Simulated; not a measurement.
# Ge2Au2Y2, r2SCAN: a self-consistent calculation at fixed positions

Program: an electronic-structure code (development build), plane waves with its own PAW datasets. The cell matches entry 1510171 of the Crystallography Open Database, at 1.042 times its volume per atom.

## Input

Lengths are in Å, energies in eV and positions fractional. Keys for the starting density, mixing and convergence are left out.

```yaml
crystal:
  lattice:
    - [2.235065, 3.871244, 0.0]
    - [-2.235065, 3.871244, 0.0]
    - [0.0, 0.0, 7.408253]
  atoms:
    - { symbol: Ge, position: [0.3333, 0.3334, 0.825] }
    - { symbol: Ge, position: [0.6666, 0.6667, 0.325] }
    - { symbol: Au, position: [0.3333, 0.3334, 0.25] }
    - { symbol: Au, position: [0.6666, 0.6667, 0.75] }
    - { symbol: "Y", position: [0.0, 0.0, 0.0341] }
    - { symbol: "Y", position: [0.0, 0.0, 0.5341] }
kpoints:
  mp_grid: { grid: [5, 5, 3], shift: [0.0, 0.0, 0.5] }
magnetization:
  spin_polarized: false
scf:
  occupations: { method: fermi_dirac }
  lower_state_search: "off"
hamiltonian:
  pseudopotentials: { kind: paw }
  xc: r2scan
basis:
  ecutwfc: 500
```

## Result

- Free energy: -42657.8244 eV per cell, -7109.6374 eV per atom (its zero depends on the PAW datasets)
- Energy extrapolated to zero smearing: -42657.8060 eV per cell
- Valence electrons: 88
- k-points at the start of the run: 24
- Spin: not polarised

Electrons near each atom are the smooth valence density's integral over a sphere (radii in Å: Ge 1.40, Au 1.40, Y 1.40). The spheres may overlap, only waves up to 11 Å⁻¹ are summed, and the values aren't ionic charges.

| Atom | Electrons |
|---|---|
| Ge 1 | 13.06 |
| Ge 2 | 13.06 |
| Au 3 | 18.03 |
| Au 4 | 18.03 |
| Y 5 | 8.80 |
| Y 6 | 8.80 |

Long-wave Fourier components of the smooth valence density, as its integral over the cell times exp(-iG·r), in electrons:

| h k l | d, Å | Re | Im |
|---|---|---|---|
| 0 1 0 | 3.871 | -11.8 | 0.01 |
| 1 0 0 | 3.871 | -11.8 | -0.01 |
| 1 1 0 | 3.871 | -11.8 | 0.00 |
| 0 0 2 | 3.704 | -28.4 | 12.1 |
| 0 1 1 | 3.431 | -6.55 | -8.26 |
| 0 1 -1 | 3.431 | 6.54 | -8.26 |
| 1 0 1 | 3.431 | -6.54 | -8.26 |
| 1 0 -1 | 3.431 | 6.55 | -8.26 |
| 1 1 1 | 3.431 | 6.55 | 8.26 |
| 1 1 -1 | 3.431 | -6.55 | 8.26 |
| 0 1 2 | 2.676 | 23.9 | -11.1 |
| 0 1 -2 | 2.676 | 23.9 | 11.1 |
| 1 0 2 | 2.676 | 23.9 | -11.1 |
| 1 0 -2 | 2.676 | 23.9 | 11.1 |

This state isn't known to be the ground state.
